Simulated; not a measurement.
# SeC2, PBE: a self-consistent calculation at fixed positions

Program: an electronic-structure code (development build), plane waves with its own PAW datasets. The cell is a known structure type with other elements put in, at an estimated volume. It was generated, and needn't be a real material.

## Input

Lengths are in Å, energies in eV and positions fractional. Keys for the starting density, mixing and convergence are left out.

```yaml
crystal:
  lattice:
    - [0.0, 2.78808, 2.78808]
    - [2.78808, 0.0, 2.78808]
    - [2.78808, 2.78808, 0.0]
  atoms:
    - { symbol: Se, position: [0.0, 0.0, 0.0] }
    - { symbol: C, position: [0.25, 0.25, 0.25] }
    - { symbol: C, position: [0.75, 0.75, 0.75] }
kpoints:
  mp_grid: { grid: [6, 6, 6], shift: [0.0, 0.0, 0.0] }
magnetization:
  spin_polarized: false
scf:
  occupations: { method: fermi_dirac }
  lower_state_search: "off"
hamiltonian:
  pseudopotentials: { kind: paw }
  xc: pbe
basis:
  ecutwfc: 420
```

## Result

- Free energy: -5961.2582 eV per cell, -1987.0861 eV per atom (its zero depends on the PAW datasets)
- Energy extrapolated to zero smearing: -5961.2196 eV per cell
- Valence electrons: 24
- k-points at the start of the run: 16
- Spin: not polarised

Electrons near each atom are the smooth valence density's integral over a sphere (radii in Å: Se 1.40, C 1.06). The spheres may overlap, only waves up to 11 Å⁻¹ are summed, and the values aren't ionic charges.

| Atom | Electrons |
|---|---|
| Se 1 | 14.77 |
| C 2 | 3.19 |
| C 3 | 3.19 |

Long-wave Fourier components of the smooth valence density, as its integral over the cell times exp(-iG·r), in electrons:

| h k l | d, Å | Re | Im |
|---|---|---|---|
| 0 0 1 | 3.219 | 11.2 | 0.00 |
| 0 1 0 | 3.219 | 11.2 | 0.00 |
| 1 0 0 | 3.219 | 11.2 | 0.00 |
| 1 1 1 | 3.219 | 11.2 | 0.00 |
| 0 1 1 | 2.788 | 6.20 | 0.00 |
| 1 0 1 | 2.788 | 6.20 | 0.00 |
| 1 1 0 | 2.788 | 6.20 | 0.00 |
| 1 -1 0 | 1.972 | 9.73 | 0.00 |
| 0 1 -1 | 1.972 | 9.73 | 0.00 |
| 1 0 -1 | 1.972 | 9.73 | 0.00 |
| 1 1 2 | 1.972 | 9.73 | 0.00 |
| 1 2 1 | 1.972 | 9.73 | 0.00 |
| 2 1 1 | 1.972 | 9.73 | 0.00 |
| 1 -1 1 | 1.681 | 6.44 | 0.00 |

This state isn't known to be the ground state.
